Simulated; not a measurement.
# Ir2Sb4, a composed functional: a self-consistent calculation at fixed positions

Program: an electronic-structure code (development build), plane waves with its own PAW datasets. The cell is a known structure type with other elements put in, at an estimated volume. It was generated, and needn't be a real material.

## Input

Lengths are in Å, energies in eV and positions fractional. Keys for the starting density, mixing and convergence are left out.

```yaml
crystal:
  lattice:
    - [5.949669, 0.0, 0.0]
    - [0.0, 6.709146, 0.0]
    - [0.0, 0.0, 3.210643]
  atoms:
    - { symbol: Ir, position: [0.0, 0.0, 0.0] }
    - { symbol: Ir, position: [0.5, 0.5, 0.5] }
    - { symbol: Sb, position: [0.18045, 0.35889, 0.0] }
    - { symbol: Sb, position: [0.81955, 0.64111, 0.0] }
    - { symbol: Sb, position: [0.68045, 0.14111, 0.5] }
    - { symbol: Sb, position: [0.31955, 0.85889, 0.5] }
kpoints:
  mp_grid: { grid: [3, 3, 6], shift: [0.5, 0.0, 0.5] }
magnetization:
  spin_polarized: false
scf:
  occupations: { method: fermi_dirac }
  lower_state_search: "off"
hamiltonian:
  pseudopotentials: { kind: paw }
  xc: { exchange: pbe, correlation: pbe }
basis:
  ecutwfc: 420
```

## Result

- Free energy: -49809.7056 eV per cell, -8301.6176 eV per atom (its zero depends on the PAW datasets)
- Energy extrapolated to zero smearing: -49809.6732 eV per cell
- Valence electrons: 94
- k-points at the start of the run: 12
- Spin: not polarised

Electrons near each atom are the smooth valence density's integral over a sphere (radii in Å: Ir 1.40, Sb 1.40). The spheres may overlap, only waves up to 11 Å⁻¹ are summed, and the values aren't ionic charges.

| Atom | Electrons |
|---|---|
| Ir 1 | 16.17 |
| Ir 2 | 16.17 |
| Sb 3 | 13.26 |
| Sb 4 | 13.26 |
| Sb 5 | 13.26 |
| Sb 6 | 13.26 |

Long-wave Fourier components of the smooth valence density, as the integral over the cell of the density times exp(-iG·r), in electrons:

| h k l | d, Å | Re | Im |
|---|---|---|---|
| 1 1 0 | 4.452 | 14.3 | 0.00 |
| 1 -1 0 | 4.452 | 14.3 | 0.00 |
| 0 2 0 | 3.355 | 14.4 | 0.00 |
| 2 0 0 | 2.975 | -2.72 | 0.00 |
| 1 2 0 | 2.922 | 30.6 | 0.00 |
| 1 -2 0 | 2.922 | -30.6 | 0.00 |
| 0 1 1 | 2.896 | -2.54 | 0.00 |
| 0 1 -1 | 2.896 | -2.54 | 0.00 |
| 1 0 1 | 2.825 | 33.1 | 0.00 |
| 1 0 -1 | 2.825 | 33.1 | 0.00 |
| 2 1 0 | 2.720 | -19.4 | 0.00 |
| 2 -1 0 | 2.720 | 19.4 | 0.00 |
| 1 1 1 | 2.604 | -21.9 | 0.00 |
| 1 1 -1 | 2.604 | -21.9 | 0.00 |

This state isn't known to be the ground state.
